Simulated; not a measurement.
# ErGaRh3, r2SCAN: a self-consistent calculation at fixed positions

Program: an electronic-structure code (development build), plane waves with its own PAW datasets. The cell is a known structure type with other elements put in, then strained and with its atoms displaced. It was generated, and needn't be a real material.

## Input

Lengths are in Å, energies in eV and positions fractional. Keys for the starting density, mixing and convergence are left out.

```yaml
crystal:
  lattice:
    - [4.47797, 0.041439, -0.009001]
    - [0.041439, 4.391439, 0.103707]
    - [-0.009001, 0.103707, 4.434184]
  atoms:
    - { symbol: Er, position: [0.005353, 0.012828, 0.012246] }
    - { symbol: Ga, position: [0.494833, 0.506377, 0.513168] }
    - { symbol: Rh, position: [0.000606, 0.50196, 0.491136] }
    - { symbol: Rh, position: [0.482614, 0.994959, 0.488317] }
    - { symbol: Rh, position: [0.505815, 0.494027, 0.992129] }
kpoints:
  mp_grid: { grid: [4, 4, 4], shift: [0.0, 0.0, 0.5] }
magnetization:
  spin_polarized: false
scf:
  occupations: { method: gaussian, width: 0.0332 }
  lower_state_search: standard
hamiltonian:
  pseudopotentials: { kind: paw }
  xc: r2scan
basis:
  ecutwfc: 500
```

## Result

- Free energy: -35132.5627 eV per cell, -7026.5125 eV per atom (its zero depends on the PAW datasets)
- Energy extrapolated to zero smearing: -35132.5485 eV per cell
- Valence electrons: 86
- k-points at the start of the run: 32
- Spin: not polarised

Electrons near each atom are the smooth valence density's integral over a sphere (radii in Å: Er 1.40, Ga 1.40, Rh 1.40). The spheres may overlap, only waves up to 11 Å⁻¹ are summed, and the values aren't ionic charges.

| Atom | Electrons |
|---|---|
| Er 1 | 19.86 |
| Ga 2 | 13.92 |
| Rh 3 | 16.40 |
| Rh 4 | 16.48 |
| Rh 5 | 16.47 |

Long-wave Fourier components of the smooth valence density, as its integral over the cell times exp(-iG·r), in electrons:

| h k l | d, Å | Re | Im |
|---|---|---|---|
| 1 0 0 | 4.477 | -6.74 | -2.00 |
| 0 0 1 | 4.431 | -6.76 | -1.55 |
| 0 1 0 | 4.387 | -6.81 | -0.90 |
| 0 1 1 | 3.193 | 13.0 | -5.24 |
| 1 1 0 | 3.163 | 13.1 | -3.18 |
| 1 0 -1 | 3.157 | 13.1 | 3.78 |
| 1 0 1 | 3.142 | 12.8 | -0.83 |
| 1 -1 0 | 3.104 | 12.9 | -0.39 |
| 0 1 -1 | 3.047 | 12.9 | 0.19 |
| 1 1 1 | 2.613 | 32.5 | 1.13 |
| 1 -1 -1 | 2.587 | 32.6 | -1.26 |
| 1 1 -1 | 2.538 | 32.0 | -1.59 |
| 1 -1 1 | 2.500 | 31.3 | 1.41 |
| 2 0 0 | 2.239 | 42.3 | 0.78 |

This state isn't known to be the ground state.
